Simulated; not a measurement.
# H8Na2Ga2Pr3Lu, a composed functional: a self-consistent calculation at fixed positions

Program: an electronic-structure code (development build), plane waves with its own PAW datasets. The cell is a stack of two films. It was generated, and needn't be a real material.

## Input

Lengths are in Å, energies in eV and positions fractional. Keys for the starting density, mixing and convergence are left out.

```yaml
crystal:
  lattice:
    - [4.742992, -0.029935, -0.067476]
    - [0.166634, 4.660618, -0.058799]
    - [-0.178253, -0.148204, 12.437916]
  atoms:
    - { symbol: H, position: [0.070541, 0.032497, 0.48918] }
    - { symbol: H, position: [0.736279, 0.655883, 0.220583] }
    - { symbol: H, position: [0.106006, 0.003339, 0.220017] }
    - { symbol: H, position: [0.71879, 0.653701, 0.493446] }
    - { symbol: H, position: [0.601256, 0.117892, 0.392911] }
    - { symbol: H, position: [0.216802, 0.527735, 0.123037] }
    - { symbol: H, position: [0.212657, 0.519629, 0.317252] }
    - { symbol: H, position: [0.60828, 0.160093, 0.054708] }
    - { symbol: Na, position: [0.266445, 0.467523, 0.487323] }
    - { symbol: Na, position: [0.552558, 0.204656, 0.217668] }
    - { symbol: Ga, position: [0.754101, 0.998456, 0.487005] }
    - { symbol: Ga, position: [0.079089, 0.664997, 0.223374] }
    - { symbol: Pr, position: [0.613191, 0.537859, 0.675264] }
    - { symbol: Pr, position: [0.146753, 0.036447, 0.680439] }
    - { symbol: Pr, position: [0.124708, 0.546966, 0.872769] }
    - { symbol: Lu, position: [0.630185, 0.043538, 0.876092] }
kpoints:
  mp_grid: { grid: [4, 4, 2], shift: [0.5, 0.0, 0.5] }
magnetization:
  spin_polarized: false
scf:
  occupations: { method: fermi_dirac }
  lower_state_search: "off"
hamiltonian:
  pseudopotentials: { kind: paw }
  xc:
    exchange: { pbe: { weight: 1.0, kappa: 1.175, mu: 0.1597 } }
    correlation: pbesol
basis:
  ecutwfc: 420
```

## Result

- Free energy: -45935.7937 eV per cell, -2870.9871 eV per atom (its zero depends on the PAW datasets)
- Energy extrapolated to zero smearing: -45935.2200 eV per cell
- Valence electrons: 116
- k-points at the start of the run: 16
- Spin: not polarised

Electrons near each atom are the smooth valence density's integral over a sphere (radii in Å: H 0.66, Na 1.40, Ga 1.40, Pr 1.40, Lu 1.40). The spheres may overlap, only waves up to 11 Å⁻¹ are summed, and the values aren't ionic charges.

| Atom | Electrons |
|---|---|
| H 1 | 0.72 |
| H 2 | 0.67 |
| H 3 | 0.68 |
| H 4 | 0.68 |
| H 5 | 0.73 |
| H 6 | 0.69 |
| H 7 | 0.74 |
| H 8 | 0.61 |
| Na 9 | 8.36 |
| Na 10 | 8.26 |
| Ga 11 | 12.61 |
| Ga 12 | 12.71 |
| Pr 13 | 10.59 |
| Pr 14 | 10.62 |
| Pr 15 | 10.52 |
| Lu 16 | 22.91 |

Long-wave Fourier components of the smooth valence density, as its integral over the cell times exp(-iG·r), in electrons:

| h k l | d, Å | Re | Im |
|---|---|---|---|
| 0 0 1 | 12.431 | -3.47 | 20.6 |
| 0 0 2 | 6.216 | -11.6 | 12.0 |
| 1 0 0 | 4.740 | -7.39 | 8.54 |
| 0 1 0 | 4.661 | 11.9 | -2.31 |
| 1 0 -1 | 4.470 | 2.89 | 12.0 |
| 0 1 -1 | 4.399 | -0.04 | -13.1 |
| 1 0 1 | 4.388 | -12.9 | -6.44 |
| 0 1 1 | 4.330 | 8.57 | 10.1 |
| 0 0 3 | 4.144 | -32.5 | 26.4 |
| 1 0 -2 | 3.820 | 7.48 | 15.5 |
| 0 1 -2 | 3.773 | 3.40 | -17.9 |
| 1 0 2 | 3.720 | -14.2 | 0.34 |
| 0 1 2 | 3.686 | 11.0 | 9.27 |
| 1 1 0 | 3.372 | -5.69 | 44.9 |

This state isn't known to be the ground state.
